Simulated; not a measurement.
# Mg4Pt2Si2, PBEsol with spin-orbit coupling: a self-consistent calculation at fixed positions

Program: an electronic-structure code (development build), plane waves with its own PAW datasets. The cell matches entry 9007784 of the Crystallography Open Database, at 1.046 times its volume per atom.

## Input

Lengths are in Å, energies in eV and positions fractional. Keys for the starting density, mixing and convergence are left out.

```yaml
crystal:
  lattice:
    - [2.158883, 3.739293, 0.0]
    - [-2.158883, 3.739293, 0.0]
    - [0.0, 0.0, 8.670043]
  atoms:
    - { symbol: Mg, position: [0.33333, 0.33334, 0.5782] }
    - { symbol: Mg, position: [0.66666, 0.66667, 0.0782] }
    - { symbol: Mg, position: [0.33333, 0.33334, 0.9218] }
    - { symbol: Mg, position: [0.66667, 0.66667, 0.4218] }
    - { symbol: Pt, position: [0.33333, 0.33334, 0.25] }
    - { symbol: Pt, position: [0.66666, 0.66667, 0.75] }
    - { symbol: Si, position: [0.0, 0.0, 0.25] }
    - { symbol: Si, position: [0.0, 0.0, 0.75] }
kpoints:
  mp_grid: { grid: [5, 5, 2], shift: [0.0, 0.0, 0.5] }
magnetization:
  noncollinear: true
  spin_orbit: true
scf:
  occupations: { method: fermi_dirac }
hamiltonian:
  pseudopotentials: { kind: paw_fr }
  xc: pbesol
basis:
  ecutwfc: 420
```

## Result

- Free energy: -33731.7888 eV per cell, -4216.4736 eV per atom (its zero depends on the PAW datasets)
- Energy extrapolated to zero smearing: -33731.7395 eV per cell
- Valence electrons: 84
- k-points at the start of the run: 5
- Spin: spinor wavefunctions, with every site's spin moment under 0.01 μB

Electrons near each atom are the smooth valence density's integral over a sphere (radii in Å: Mg 1.40, Pt 1.40, Si 1.40). The spheres may overlap, only waves up to 11 Å⁻¹ are summed, and the values aren't ionic charges.

| Atom | Electrons |
|---|---|
| Mg 1 | 9.05 |
| Mg 2 | 9.05 |
| Mg 3 | 9.05 |
| Mg 4 | 9.05 |
| Pt 5 | 17.13 |
| Pt 6 | 17.13 |
| Si 7 | 3.40 |
| Si 8 | 3.40 |

Long-wave Fourier components of the smooth valence density, as its integral over the cell times exp(-iG·r), in electrons:

| h k l | d, Å | Re | Im |
|---|---|---|---|
| 0 0 2 | 4.335 | -14.2 | 0.00 |
| 0 1 0 | 3.739 | -25.0 | 0.00 |
| 1 0 0 | 3.739 | -25.0 | 0.00 |
| 1 1 0 | 3.739 | -25.0 | 0.00 |
| 0 1 1 | 3.434 | -8.79 | 0.00 |
| 0 1 -1 | 3.434 | 8.79 | 0.00 |
| 1 0 1 | 3.434 | -8.79 | 0.00 |
| 1 0 -1 | 3.434 | 8.79 | 0.00 |
| 1 1 1 | 3.434 | 8.79 | 0.00 |
| 1 1 -1 | 3.434 | -8.79 | 0.00 |
| 0 1 2 | 2.832 | 0.86 | 0.00 |
| 0 1 -2 | 2.832 | 0.86 | 0.00 |
| 1 0 2 | 2.832 | 0.86 | 0.00 |
| 1 0 -2 | 2.832 | 0.86 | 0.00 |

This state isn't known to be the ground state.
